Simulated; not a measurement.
# O7Ca3Ti2, r2SCAN: a self-consistent calculation at fixed positions

Program: an electronic-structure code (development build), plane waves with its own PAW datasets. The cell is a known structure type with other elements put in, at an estimated volume. It was generated, and needn't be a real material.

## Input

Lengths are in Å, energies in eV and positions fractional. Keys for the starting density, mixing and convergence are left out.

```yaml
crystal:
  lattice:
    - [0.0, 3.716927, 0.0]
    - [3.716927, 0.0, 0.0]
    - [1.858463, 1.858463, -9.799614]
  atoms:
    - { symbol: O, position: [0.0, 0.0, 0.0] }
    - { symbol: Ca, position: [0.3114, 0.3114, 0.3772] }
    - { symbol: Ca, position: [0.6886, 0.6886, 0.6228] }
    - { symbol: O, position: [0.5872, 0.0872, 0.8256] }
    - { symbol: O, position: [0.0872, 0.5872, 0.8256] }
    - { symbol: O, position: [0.4128, 0.9128, 0.1744] }
    - { symbol: O, position: [0.9128, 0.4128, 0.1744] }
    - { symbol: Ti, position: [0.0987, 0.0987, 0.8026] }
    - { symbol: Ti, position: [0.9013, 0.9013, 0.1974] }
    - { symbol: O, position: [0.1999, 0.1999, 0.6002] }
    - { symbol: O, position: [0.8001, 0.8001, 0.3998] }
    - { symbol: Ca, position: [0.5, 0.5, 0.0] }
kpoints:
  mp_grid: { grid: [5, 5, 2], shift: [0.5, 0.5, 0.0] }
magnetization:
  spin_polarized: false
scf:
  occupations: { method: fermi_dirac }
  lower_state_search: "off"
hamiltonian:
  pseudopotentials: { kind: paw }
  xc: r2scan
basis:
  ecutwfc: 500
```

## Result

- Free energy: -14474.8454 eV per cell, -1206.2371 eV per atom (its zero depends on the PAW datasets)
- Energy extrapolated to zero smearing: -14474.8454 eV per cell
- Valence electrons: 96
- k-points at the start of the run: 18
- Spin: not polarised

Electrons near each atom are the smooth valence density's integral over a sphere (radii in Å: O 0.95, Ca 1.40, Ti 1.40). The spheres may overlap, only waves up to 11 Å⁻¹ are summed, and the values aren't ionic charges.

| Atom | Electrons |
|---|---|
| O 1 | 5.82 |
| Ca 2 | 8.52 |
| Ca 3 | 8.52 |
| O 4 | 5.86 |
| O 5 | 5.86 |
| O 6 | 5.86 |
| O 7 | 5.86 |
| Ti 8 | 12.64 |
| Ti 9 | 12.64 |
| O 10 | 5.73 |
| O 11 | 5.73 |
| Ca 12 | 8.50 |

Long-wave Fourier components of the smooth valence density, as the integral over the cell of the density times exp(-iG·r), in electrons:

| h k l | d, Å | Re | Im |
|---|---|---|---|
| 0 0 1 | 9.800 | 10.5 | 0.00 |
| 0 0 2 | 4.900 | -10.8 | 0.00 |
| 0 1 0 | 3.652 | 10.1 | 0.00 |
| 0 1 1 | 3.652 | 10.1 | 0.00 |
| 1 0 0 | 3.652 | 10.1 | 0.00 |
| 1 0 1 | 3.652 | 10.1 | 0.00 |
| 0 0 3 | 3.267 | -9.74 | 0.00 |
| 0 1 2 | 3.231 | -2.32 | 0.00 |
| 0 1 -1 | 3.231 | -2.32 | 0.00 |
| 1 0 2 | 3.231 | -2.32 | 0.00 |
| 1 0 -1 | 3.231 | -2.32 | 0.00 |
| 0 1 3 | 2.697 | -15.1 | 0.00 |
| 0 1 -2 | 2.697 | -15.1 | 0.00 |
| 1 0 3 | 2.697 | -15.1 | 0.00 |

This state isn't known to be the ground state.
